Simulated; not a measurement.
# PbF6Cu, LDA with spin-orbit coupling: a self-consistent calculation at fixed positions

Program: an electronic-structure code (development build), plane waves with its own PAW datasets. The cell is a known structure type with other elements put in, at an estimated volume. It was generated, and needn't be a real material.

## Input

Lengths are in Å, energies in eV and positions fractional. Keys for the starting density, mixing and convergence are left out.

```yaml
crystal:
  lattice:
    - [2.628613, 4.552888, 0.0]
    - [-2.628613, 4.552888, 0.0]
    - [0.0, -3.035255, 4.759424]
  atoms:
    - { symbol: Pb, position: [0.5, 0.5, 0.5] }
    - { symbol: F, position: [0.239, 0.619, 0.76] }
    - { symbol: F, position: [0.902, 0.239, 0.76] }
    - { symbol: F, position: [0.619, 0.902, 0.76] }
    - { symbol: F, position: [0.761, 0.381, 0.24] }
    - { symbol: F, position: [0.098, 0.761, 0.24] }
    - { symbol: F, position: [0.381, 0.098, 0.24] }
    - { symbol: Cu, position: [0.0, 0.0, 0.0], spin: 1, spin_axis: [0.0, -0.5377, 0.84314] }
kpoints:
  mp_grid: { grid: [4, 4, 4], shift: [0.0, 0.0, 0.0] }
magnetization:
  noncollinear: true
  spin_orbit: true
scf:
  occupations: { method: fermi_dirac, width: 0.0361 }
hamiltonian:
  pseudopotentials: { kind: paw_fr }
  xc: lda
basis:
  ecutwfc: 420
```

## Result

- Free energy: -22954.1992 eV per cell, -2869.2749 eV per atom (its zero depends on the PAW datasets)
- Energy extrapolated to zero smearing: -22954.1925 eV per cell
- Valence electrons: 75
- k-points at the start of the run: 36
- Spin: spinor wavefunctions
- Total spin moment of the cell: about (0.0, 0.0, 1.0) μB

Electrons near each atom are the smooth valence density's integral over a sphere (radii in Å: Pb 1.40, F 0.96, Cu 1.40). The spheres may overlap, only waves up to 11 Å⁻¹ are summed, and the values aren't ionic charges. The spin moments are the program's own, under a smooth weight round each atom that overlaps its neighbours', so an atom can show some of a neighbour's spin and they needn't add up to the total.

| Atom | Electrons | Spin moment (x, y, z), μB |
|---|---|---|
| Pb 1 | 12.07 | 0.00, 0.00, -0.01 |
| F 2 | 6.64 | 0.00, 0.00, 0.07 |
| F 3 | 6.64 | 0.00, 0.00, 0.07 |
| F 4 | 6.64 | 0.00, 0.00, 0.07 |
| F 5 | 6.64 | 0.00, 0.00, 0.07 |
| F 6 | 6.64 | 0.00, 0.00, 0.07 |
| F 7 | 6.64 | 0.00, 0.00, 0.07 |
| Cu 8 | 18.79 | -0.02, 0.00, 0.74 |

Long-wave Fourier components of the smooth valence density, as its integral over the cell times exp(-iG·r), in electrons:

| h k l | d, Å | Re | Im |
|---|---|---|---|
| 0 0 1 | 4.759 | 8.74 | 0.00 |
| 0 1 0 | 4.338 | 8.38 | 0.00 |
| 1 0 0 | 4.338 | 8.38 | 0.00 |
| 1 1 -1 | 4.338 | 8.38 | 0.00 |
| 1 1 0 | 3.839 | 27.8 | 0.00 |
| 0 1 -1 | 3.839 | 27.8 | 0.00 |
| 1 0 -1 | 3.839 | 27.8 | 0.00 |
| 1 0 1 | 2.809 | 18.2 | 0.00 |
| 0 1 1 | 2.809 | 18.2 | 0.00 |
| 1 1 -2 | 2.809 | 18.2 | 0.00 |
| 1 -1 0 | 2.629 | 5.37 | 0.00 |
| 1 2 -1 | 2.629 | 5.37 | 0.00 |
| 2 1 -1 | 2.629 | 5.37 | 0.00 |
| 1 1 1 | 2.419 | 5.94 | 0.00 |

This state isn't known to be the ground state.
